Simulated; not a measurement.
# Bi8Re4, PBE: a self-consistent calculation at fixed positions

Program: an electronic-structure code (development build), plane waves with its own PAW datasets. The cell is a known structure type with other elements put in, at an estimated volume. It was generated, and needn't be a real material.

## Input

Lengths are in Å, energies in eV and positions fractional. Keys for the starting density, mixing and convergence are left out.

```yaml
crystal:
  lattice:
    - [-5.827374, 0.0, 0.0]
    - [2.913687, 0.0, 9.84869]
    - [2.913687, 5.213192, 0.0]
  atoms:
    - { symbol: Bi, position: [0.04615, 0.0923, 0.25] }
    - { symbol: Bi, position: [0.20385, 0.4077, 0.25] }
    - { symbol: Bi, position: [0.95385, 0.9077, 0.75] }
    - { symbol: Bi, position: [0.79615, 0.5923, 0.75] }
    - { symbol: Bi, position: [0.4571, 0.25, 0.9142] }
    - { symbol: Bi, position: [0.7929, 0.25, 0.5858] }
    - { symbol: Bi, position: [0.5429, 0.75, 0.0858] }
    - { symbol: Bi, position: [0.2071, 0.75, 0.4142] }
    - { symbol: Re, position: [0.49898, 0.99796, 0.25] }
    - { symbol: Re, position: [0.75102, 0.50204, 0.25] }
    - { symbol: Re, position: [0.50102, 0.00204, 0.75] }
    - { symbol: Re, position: [0.24898, 0.49796, 0.75] }
kpoints:
  mp_grid: { grid: [4, 2, 4], shift: [0.0, 0.5, 0.5] }
magnetization:
  spin_polarized: false
scf:
  occupations: { method: fermi_dirac }
  lower_state_search: "off"
hamiltonian:
  pseudopotentials: { kind: paw }
  xc: pbe
basis:
  ecutwfc: 420
```

## Result

- Free energy: -142635.6071 eV per cell, -11886.3006 eV per atom (its zero depends on the PAW datasets)
- Energy extrapolated to zero smearing: -142635.3630 eV per cell
- Valence electrons: 180
- k-points at the start of the run: 10
- Spin: not polarised

Electrons near each atom are the smooth valence density's integral over a sphere (radii in Å: Bi 1.40, Re 1.40). The spheres may overlap, only waves up to 11 Å⁻¹ are summed, and the values aren't ionic charges.

| Atom | Electrons |
|---|---|
| Bi 1 | 12.82 |
| Bi 2 | 12.82 |
| Bi 3 | 12.82 |
| Bi 4 | 12.82 |
| Bi 5 | 12.84 |
| Bi 6 | 12.84 |
| Bi 7 | 12.84 |
| Bi 8 | 12.84 |
| Re 9 | 13.40 |
| Re 10 | 13.40 |
| Re 11 | 13.40 |
| Re 12 | 13.40 |

Long-wave Fourier components of the smooth valence density, as its integral over the cell times exp(-iG·r), in electrons:

| h k l | d, Å | Re | Im |
|---|---|---|---|
| 1 0 0 | 4.925 | -11.0 | 0.00 |
| 1 0 -1 | 4.925 | -11.0 | 0.00 |
| 1 -1 0 | 4.925 | -11.0 | 0.00 |
| 1 -1 -1 | 4.925 | 11.0 | 0.00 |
| 0 2 0 | 4.924 | 19.8 | 0.00 |
| 0 1 1 | 4.607 | -1.01 | 0.00 |
| 0 1 -1 | 4.607 | 1.01 | 0.00 |
| 1 1 0 | 4.021 | -9.78 | 0.00 |
| 1 1 -1 | 4.021 | 9.78 | 0.00 |
| 1 -2 0 | 4.021 | -9.78 | 0.00 |
| 1 -2 -1 | 4.021 | -9.78 | 0.00 |
| 1 2 0 | 3.115 | 13.2 | 0.00 |
| 1 2 -1 | 3.115 | 13.2 | 0.00 |
| 1 -3 0 | 3.115 | 13.2 | 0.00 |

This state isn't known to be the ground state.
